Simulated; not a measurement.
# CaTe, a composed functional: a self-consistent calculation at fixed positions

Program: an electronic-structure code (development build), plane waves with its own PAW datasets. The cell is a known structure type with other elements put in, then strained and with its atoms displaced. It was generated, and needn't be a real material.

## Input

Lengths are in Å, energies in eV and positions fractional. Keys for the starting density, mixing and convergence are left out.

```yaml
crystal:
  lattice:
    - [0.002755, 3.173828, 3.204997]
    - [3.167546, 0.000651, 3.207101]
    - [3.170266, 3.178651, -0.002069]
  atoms:
    - { symbol: Ca, position: [0.995619, 0.990559, 0.050692] }
    - { symbol: Te, position: [0.258655, 0.228759, 0.240332] }
kpoints:
  mp_grid: { grid: [5, 5, 5], shift: [0.0, 0.5, 0.5] }
magnetization:
  spin_polarized: false
scf:
  occupations: { method: cold, width: 0.0129 }
  lower_state_search: "off"
hamiltonian:
  pseudopotentials: { kind: paw }
  xc:
    exchange: { pbe: { weight: 1.0, kappa: 1.272, mu: 0.1675 } }
    correlation: lyp
basis:
  ecutwfc: 420
```

## Result

- Free energy: -8740.3721 eV per cell, -4370.1860 eV per atom (its zero depends on the PAW datasets)
- Energy extrapolated to zero smearing: -8740.3721 eV per cell
- Valence electrons: 26
- k-points at the start of the run: 63
- Spin: not polarised

Electrons near each atom are the smooth valence density's integral over a sphere (radii in Å: Ca 1.40, Te 1.40). The spheres may overlap, only waves up to 11 Å⁻¹ are summed, and the values aren't ionic charges.

| Atom | Electrons |
|---|---|
| Ca 1 | 8.75 |
| Te 2 | 14.48 |

Long-wave Fourier components of the smooth valence density, as the integral over the cell of the density times exp(-iG·r), in electrons:

| h k l | d, Å | Re | Im |
|---|---|---|---|
| 0 0 1 | 3.680 | 6.90 | -13.2 |
| 1 1 1 | 3.676 | 4.76 | 9.56 |
| 0 1 0 | 3.675 | 8.00 | -10.7 |
| 1 0 0 | 3.672 | 5.90 | -11.0 |
| 1 1 0 | 3.207 | -4.04 | -0.27 |
| 1 0 1 | 3.176 | -4.25 | -1.76 |
| 0 1 1 | 3.167 | -4.00 | -3.42 |
| 0 1 -1 | 2.258 | 10.9 | 2.09 |
| 2 1 1 | 2.255 | 11.0 | -0.25 |
| 1 2 1 | 2.254 | 10.8 | 1.16 |
| 1 0 -1 | 2.254 | 10.9 | 0.65 |
| 1 1 2 | 2.245 | 10.4 | -0.83 |
| 1 -1 0 | 2.241 | 11.0 | -1.42 |
| 1 1 -1 | 1.931 | 3.22 | -4.29 |

This state isn't known to be the ground state.
